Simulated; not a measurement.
# SnSb, a composed functional: a self-consistent calculation at fixed positions

Program: an electronic-structure code (development build), plane waves with its own PAW datasets. The cell is a known structure type with other elements put in, at an estimated volume, with no exact symmetry. It was generated, and needn't be a real material.

## Input

Lengths are in Å, energies in eV and positions fractional. Keys for the starting density, mixing and convergence are left out.

```yaml
crystal:
  lattice:
    - [-0.10215481, 3.04812079, 3.08593427]
    - [3.01090488, -0.02795125, 3.0117307]
    - [3.01531097, 2.97832332, -0.03235836]
  atoms:
    - { symbol: Sn, position: [0.004563, 0.006933, 0.001199] }
    - { symbol: Sb, position: [0.507821, 0.513271, 0.492143] }
kpoints:
  mp_grid: { grid: [5, 5, 5], shift: [0.0, 0.0, 0.5] }
magnetization:
  spin_polarized: false
scf:
  occupations: { method: fermi_dirac }
  lower_state_search: "off"
hamiltonian:
  pseudopotentials: { kind: paw }
  xc: { exchange: r2scan, correlation: pbe }
basis:
  ecutwfc: 500
```

## Result

- Free energy: -12536.9340 eV per cell, -6268.4670 eV per atom (its zero depends on the PAW datasets)
- Energy extrapolated to zero smearing: -12536.9216 eV per cell
- Valence electrons: 29
- k-points at the start of the run: 63
- Spin: not polarised

Electrons near each atom are the smooth valence density's integral over a sphere (radii in Å: Sn 1.40, Sb 1.40). The spheres may overlap, only waves up to 11 Å⁻¹ are summed, and the values aren't ionic charges.

| Atom | Electrons |
|---|---|
| Sn 1 | 12.12 |
| Sb 2 | 13.09 |

Long-wave Fourier components of the smooth valence density, as its integral over the cell times exp(-iG·r), in electrons:

| h k l | d, Å | Re | Im |
|---|---|---|---|
| 1 0 0 | 3.619 | -0.85 | 0.23 |
| 0 0 1 | 3.510 | -0.81 | -0.56 |
| 0 1 0 | 3.504 | -0.81 | 0.43 |
| 1 1 1 | 3.461 | -0.81 | 0.10 |
| 1 1 0 | 3.063 | 17.2 | -1.79 |
| 0 1 1 | 3.062 | 17.2 | -0.73 |
| 1 0 1 | 3.026 | 17.1 | -0.29 |
| 1 0 -1 | 2.204 | 12.4 | -0.77 |
| 1 -1 0 | 2.187 | 12.3 | 0.31 |
| 2 1 1 | 2.167 | 12.1 | -1.47 |
| 0 1 -1 | 2.139 | 11.9 | -1.04 |
| 1 2 1 | 2.129 | 11.8 | -1.73 |
| 1 1 2 | 2.119 | 11.8 | -0.70 |
| 1 -1 -1 | 1.881 | -0.59 | 0.19 |

This state isn't known to be the ground state.
